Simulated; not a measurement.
# Mn2O6La2, PBE +U: a self-consistent calculation at fixed positions

Program: an electronic-structure code (development build), plane waves with its own PAW datasets. The cell is a known structure type with other elements put in, at an estimated volume. It was generated, and needn't be a real material.

## Input

Lengths are in Å, energies in eV and positions fractional. Keys for the starting density, mixing and convergence are left out.

```yaml
crystal:
  lattice:
    - [0.0, 4.02866666, 4.02866666]
    - [4.02866666, 0.0, 4.02866666]
    - [4.02866666, 4.02866666, 0.0]
  atoms:
    - { symbol: Mn, position: [0.0, 0.0, 0.0], spin: 4.0 }
    - { symbol: Mn, position: [0.5, 0.5, 0.5], spin: 4.0 }
    - { symbol: O, position: [0.75, 0.25, 0.25] }
    - { symbol: O, position: [0.25, 0.75, 0.75] }
    - { symbol: O, position: [0.25, 0.75, 0.25] }
    - { symbol: O, position: [0.75, 0.25, 0.75] }
    - { symbol: O, position: [0.25, 0.25, 0.75] }
    - { symbol: O, position: [0.75, 0.75, 0.25] }
    - { symbol: La, position: [0.25, 0.25, 0.25] }
    - { symbol: La, position: [0.75, 0.75, 0.75] }
kpoints:
  mp_grid: { grid: [4, 4, 4], shift: [0.0, 0.0, 0.0] }
magnetization:
  spin_polarized: true
scf:
  occupations: { method: fermi_dirac, width: 0.0231 }
  lower_state_search: "off"
hamiltonian:
  pseudopotentials: { kind: paw }
  xc: pbe
  hubbard:
    projectors: all-electron-ortho-atomic
    sites: [{ species: Mn, l: d, u_eff: 3.82 }]
basis:
  ecutwfc: 420
```

## Result

- Free energy: -23709.3190 eV per cell, -2370.9319 eV per atom (its zero depends on the PAW datasets)
- Energy extrapolated to zero smearing: -23709.3139 eV per cell
- Valence electrons: 88
- k-points at the start of the run: 8
- Spin: collinear
- Total spin moment of the cell: about 8.0 μB

Electrons near each atom are the smooth valence density's integral over a sphere (radii in Å: Mn 1.40, O 0.95, La 1.40). The spheres may overlap, only waves up to 11 Å⁻¹ are summed, and the values aren't ionic charges. The spin moments are the program's own, from other spheres that don't overlap.

| Atom | Electrons | Spin moment, μB |
|---|---|---|
| Mn 1 | 14.91 | 3.57 |
| Mn 2 | 14.91 | 3.57 |
| O 3 | 5.66 | -0.04 |
| O 4 | 5.66 | -0.04 |
| O 5 | 5.66 | -0.04 |
| O 6 | 5.66 | -0.04 |
| O 7 | 5.66 | -0.04 |
| O 8 | 5.66 | -0.04 |
| La 9 | 8.00 | 0.02 |
| La 10 | 8.00 | 0.02 |

Long-wave Fourier components of the smooth valence density, as its integral over the cell times exp(-iG·r), in electrons:

| h k l | d, Å | Re | Im |
|---|---|---|---|
| 0 1 1 | 4.029 | 22.2 | 0.00 |
| 1 0 1 | 4.029 | 22.2 | 0.00 |
| 1 1 0 | 4.029 | 22.2 | 0.00 |
| 0 1 -1 | 2.849 | 18.4 | 0.00 |
| 1 0 -1 | 2.849 | 18.4 | 0.00 |
| 1 1 2 | 2.849 | 18.4 | 0.00 |
| 1 2 1 | 2.849 | 18.4 | 0.00 |
| 1 -1 0 | 2.849 | 18.4 | 0.00 |
| 2 1 1 | 2.849 | 18.4 | 0.00 |
| 0 0 2 | 2.326 | -9.32 | 0.00 |
| 0 2 0 | 2.326 | -9.32 | 0.00 |
| 2 0 0 | 2.326 | -9.32 | 0.00 |
| 2 2 2 | 2.326 | -9.32 | 0.00 |
| 0 2 2 | 2.014 | 36.2 | 0.00 |

This state isn't known to be the ground state.
